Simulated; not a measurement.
# Ca4As4Ag4, a composed functional: a self-consistent calculation at fixed positions

Program: an electronic-structure code (development build), plane waves with its own PAW datasets. The cell is a known structure type with other elements put in, then strained and with its atoms displaced. It was generated, and needn't be a real material.

## Input

Lengths are in Å, energies in eV and positions fractional. Keys for the starting density, mixing and convergence are left out.

```yaml
crystal:
  lattice:
    - [7.491665, -0.254952, 0.029035]
    - [-0.15182, 4.44581, 0.093744]
    - [0.031615, 0.171415, 8.411049]
  atoms:
    - { symbol: Ca, position: [0.025282, 0.202075, 0.698907] }
    - { symbol: Ca, position: [0.502194, 0.844995, 0.158132] }
    - { symbol: Ca, position: [0.522255, 0.232708, 0.783613] }
    - { symbol: Ca, position: [0.020566, 0.758792, 0.329851] }
    - { symbol: As, position: [0.252973, 0.314557, 0.394806] }
    - { symbol: As, position: [0.265693, 0.770489, 0.901266] }
    - { symbol: As, position: [0.756076, 0.229675, 0.148293] }
    - { symbol: As, position: [0.749768, 0.769211, 0.592067] }
    - { symbol: Ag, position: [0.118217, 0.211416, 0.09681] }
    - { symbol: Ag, position: [0.384562, 0.769433, 0.543392] }
    - { symbol: Ag, position: [0.680052, 0.286142, 0.393304] }
    - { symbol: Ag, position: [0.811792, 0.759809, 0.931942] }
kpoints:
  mp_grid: { grid: [3, 4, 2], shift: [0.5, 0.5, 0.0] }
magnetization:
  spin_polarized: false
scf:
  occupations: { method: fermi_dirac }
  lower_state_search: "off"
hamiltonian:
  pseudopotentials: { kind: paw }
  xc: { exchange: r2scan, correlation: pbe }
basis:
  ecutwfc: 500
```

## Result

- Free energy: -57164.6338 eV per cell, -4763.7195 eV per atom (its zero depends on the PAW datasets)
- Energy extrapolated to zero smearing: -57164.6330 eV per cell
- Valence electrons: 176
- k-points at the start of the run: 12
- Spin: not polarised

Electrons near each atom are the smooth valence density's integral over a sphere (radii in Å: Ca 1.40, As 1.40, Ag 1.40). The spheres may overlap, only waves up to 11 Å⁻¹ are summed, and the values aren't ionic charges.

| Atom | Electrons |
|---|---|
| Ca 1 | 8.35 |
| Ca 2 | 8.56 |
| Ca 3 | 8.37 |
| Ca 4 | 8.46 |
| As 5 | 14.17 |
| As 6 | 14.06 |
| As 7 | 14.52 |
| As 8 | 14.11 |
| Ag 9 | 18.02 |
| Ag 10 | 18.06 |
| Ag 11 | 18.30 |
| Ag 12 | 17.96 |

Long-wave Fourier components of the smooth valence density, as the integral over the cell of the density times exp(-iG·r), in electrons:

| h k l | d, Å | Re | Im |
|---|---|---|---|
| 0 0 1 | 8.405 | -3.70 | -11.3 |
| 1 0 0 | 7.478 | -2.26 | 7.47 |
| 1 0 1 | 5.614 | 22.2 | -3.58 |
| 1 0 -1 | 5.560 | 18.7 | 6.26 |
| 0 1 0 | 4.435 | 10.4 | 0.86 |
| 0 0 2 | 4.203 | 21.5 | 2.84 |
| 0 1 1 | 3.992 | -22.8 | 3.96 |
| 1 -1 0 | 3.935 | -0.07 | 10.0 |
| 0 1 -1 | 3.857 | 43.7 | -2.74 |
| 2 0 0 | 3.739 | -37.0 | -3.24 |
| 1 1 0 | 3.705 | 1.67 | -9.58 |
| 1 0 2 | 3.679 | 2.51 | -7.57 |
| 1 0 -2 | 3.648 | -10.4 | -1.75 |
| 1 -1 -1 | 3.608 | 2.93 | -10.2 |

This state isn't known to be the ground state.
